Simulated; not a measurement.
# La2Fe2Ge6, r2SCAN: a self-consistent calculation at fixed positions

Program: an electronic-structure code (development build), plane waves with its own PAW datasets. The cell is a slab in vacuum. It was generated, and needn't be a real material.

## Input

Lengths are in Å, energies in eV and positions fractional. Keys for the starting density, mixing and convergence are left out.

```yaml
crystal:
  lattice:
    - [6.012036, 0.0, 0.0]
    - [1.541938, -4.19389, 0.0]
    - [0.0, 0.0, 24.1647567]
  atoms:
    - { symbol: La, position: [0.275262, 0.825046, 0.47441902] }
    - { symbol: La, position: [0.628821, 0.647088, 0.64824806] }
    - { symbol: Fe, position: [0.852898, 0.556247, 0.41875911] }
    - { symbol: Fe, position: [0.189782, 0.369551, 0.58966711] }
    - { symbol: Ge, position: [0.235251, 0.373697, 0.38200632] }
    - { symbol: Ge, position: [0.568636, 0.194452, 0.55227289] }
    - { symbol: Ge, position: [0.682285, 0.137998, 0.43651287] }
    - { symbol: Ge, position: [0.049831, 0.936812, 0.61079696] }
    - { symbol: Ge, position: [0.522771, 0.721297, 0.35175194] }
    - { symbol: Ge, position: [0.874102, 0.523007, 0.5222784] }
kpoints:
  mp_grid: { grid: [3, 4, 1], shift: [0.0, 0.0, 0.0] }
magnetization:
  spin_polarized: false
scf:
  occupations: { method: fermi_dirac, width: 0.0112 }
  lower_state_search: "off"
hamiltonian:
  pseudopotentials: { kind: paw }
  xc: r2scan
efield:
  axis: 3
  dipole_correction: true
  amplitude: 0.002
basis:
  ecutwfc: 500
```

## Result

- Free energy: -47317.3365 eV per cell, -4731.7336 eV per atom (its zero depends on the PAW datasets)
- Energy extrapolated to zero smearing: -47317.3331 eV per cell
- Valence electrons: 138
- k-points at the start of the run: 7
- Spin: not polarised

Electrons near each atom are the smooth valence density's integral over a sphere (radii in Å: La 1.40, Fe 1.40, Ge 1.40). The spheres may overlap, only waves up to 11 Å⁻¹ are summed, and the values aren't ionic charges.

| Atom | Electrons |
|---|---|
| La 1 | 8.11 |
| La 2 | 8.08 |
| Fe 3 | 15.78 |
| Fe 4 | 15.73 |
| Ge 5 | 12.83 |
| Ge 6 | 12.94 |
| Ge 7 | 12.87 |
| Ge 8 | 12.90 |
| Ge 9 | 12.65 |
| Ge 10 | 12.89 |

Long-wave Fourier components of the smooth valence density, as its integral over the cell times exp(-iG·r), in electrons:

| h k l | d, Å | Re | Im |
|---|---|---|---|
| 0 0 1 | 24.165 | -113 | -3.00 |
| 0 0 2 | 12.082 | 54.7 | 3.42 |
| 0 0 3 | 8.055 | 4.54 | -0.38 |
| 0 0 4 | 6.041 | -37.5 | -4.34 |
| 1 0 0 | 5.643 | 0.70 | 6.63 |
| 1 0 1 | 5.495 | 0.70 | 3.36 |
| 1 0 -1 | 5.495 | -7.91 | -18.1 |
| 1 0 2 | 5.113 | -1.64 | -4.16 |
| 1 0 -2 | 5.113 | 18.4 | 23.5 |
| 0 0 5 | 4.833 | 39.1 | 7.24 |
| 1 0 3 | 4.622 | 8.22 | -5.75 |
| 1 0 -3 | 4.622 | -23.2 | -20.2 |
| 0 1 0 | 4.194 | -22.1 | -5.07 |
| 0 1 1 | 4.132 | 22.8 | 16.7 |

This state isn't known to be the ground state.
